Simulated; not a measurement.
# ZnO8H4, r2SCAN: a self-consistent calculation at fixed positions

Program: an electronic-structure code (development build), plane waves with its own PAW datasets. The cell is a crystal's, with a point defect. It was generated, and needn't be a real material.

## Input

Lengths are in Å, energies in eV and positions fractional. Keys for the starting density, mixing and convergence are left out.

```yaml
crystal:
  lattice:
    - [3.705913, 2.877159, -0.034281]
    - [3.750539, -2.933722, -0.045449]
    - [2.013825, -0.02587, -5.795822]
  atoms:
    - { symbol: Zn, position: [0.996326, 0.001786, 0.000346] }
    - { symbol: O, position: [0.807163, 0.202318, 0.74977] }
    - { symbol: O, position: [0.802349, 0.190964, 0.251656] }
    - { symbol: O, position: [0.394903, 0.414501, 0.587591] }
    - { symbol: O, position: [0.583145, 0.610961, 0.413394] }
    - { symbol: O, position: [0.232393, 0.540013, 0.664313] }
    - { symbol: H, position: [0.458626, 0.770996, 0.332594] }
    - { symbol: H, position: [0.298135, 0.302573, 0.502962] }
    - { symbol: H, position: [0.694854, 0.70089, 0.499665] }
    - { symbol: H, position: [0.545255, 0.194341, 0.758106] }
    - { symbol: O, position: [0.808051, 0.457705, 0.241786] }
    - { symbol: O, position: [0.411649, 0.009684, 0.901186] }
    - { symbol: O, position: [0.988832, 0.588627, 0.099199] }
kpoints:
  mp_grid: { grid: [4, 4, 3], shift: [0.5, 0.0, 0.0] }
magnetization:
  spin_polarized: false
scf:
  occupations: { method: fermi_dirac }
  lower_state_search: "off"
hamiltonian:
  pseudopotentials: { kind: paw }
  xc: r2scan
basis:
  ecutwfc: 500
```

## Result

- Free energy: -7899.9709 eV per cell, -607.6901 eV per atom (its zero depends on the PAW datasets)
- Energy extrapolated to zero smearing: -7899.8447 eV per cell
- Valence electrons: 64
- k-points at the start of the run: 24
- Spin: not polarised

Electrons near each atom are the smooth valence density's integral over a sphere (radii in Å: Zn 1.40, O 0.95, H 0.66). The spheres may overlap, only waves up to 11 Å⁻¹ are summed, and the values aren't ionic charges.

| Atom | Electrons |
|---|---|
| Zn 1 | 12.17 |
| O 2 | 5.64 |
| O 3 | 6.04 |
| O 4 | 7.49 |
| O 5 | 6.28 |
| O 6 | 7.18 |
| H 7 | 1.08 |
| H 8 | 0.84 |
| H 9 | 0.80 |
| H 10 | 0.83 |
| O 11 | 6.73 |
| O 12 | 5.63 |
| O 13 | 6.20 |

Long-wave Fourier components of the smooth valence density, as its integral over the cell times exp(-iG·r), in electrons:

| h k l | d, Å | Re | Im |
|---|---|---|---|
| 0 0 1 | 5.774 | 6.19 | -0.17 |
| 0 1 0 | 4.504 | -3.65 | -7.08 |
| 1 0 0 | 4.447 | 6.29 | 6.85 |
| 0 1 1 | 4.004 | 23.1 | 5.94 |
| 1 0 1 | 3.950 | 29.9 | -4.94 |
| 1 1 1 | 3.584 | -11.2 | -1.07 |
| 1 1 0 | 3.508 | 12.8 | -0.07 |
| 0 1 -1 | 3.224 | 14.4 | -4.71 |
| 1 0 -1 | 3.210 | 3.98 | 6.86 |
| 1 -1 0 | 2.905 | -0.72 | 2.62 |
| 0 0 2 | 2.887 | 0.43 | -3.37 |
| 1 1 2 | 2.727 | 11.9 | 1.14 |
| 0 1 2 | 2.717 | 6.27 | 20.4 |
| 1 0 2 | 2.696 | -3.76 | -18.6 |

This state isn't known to be the ground state.
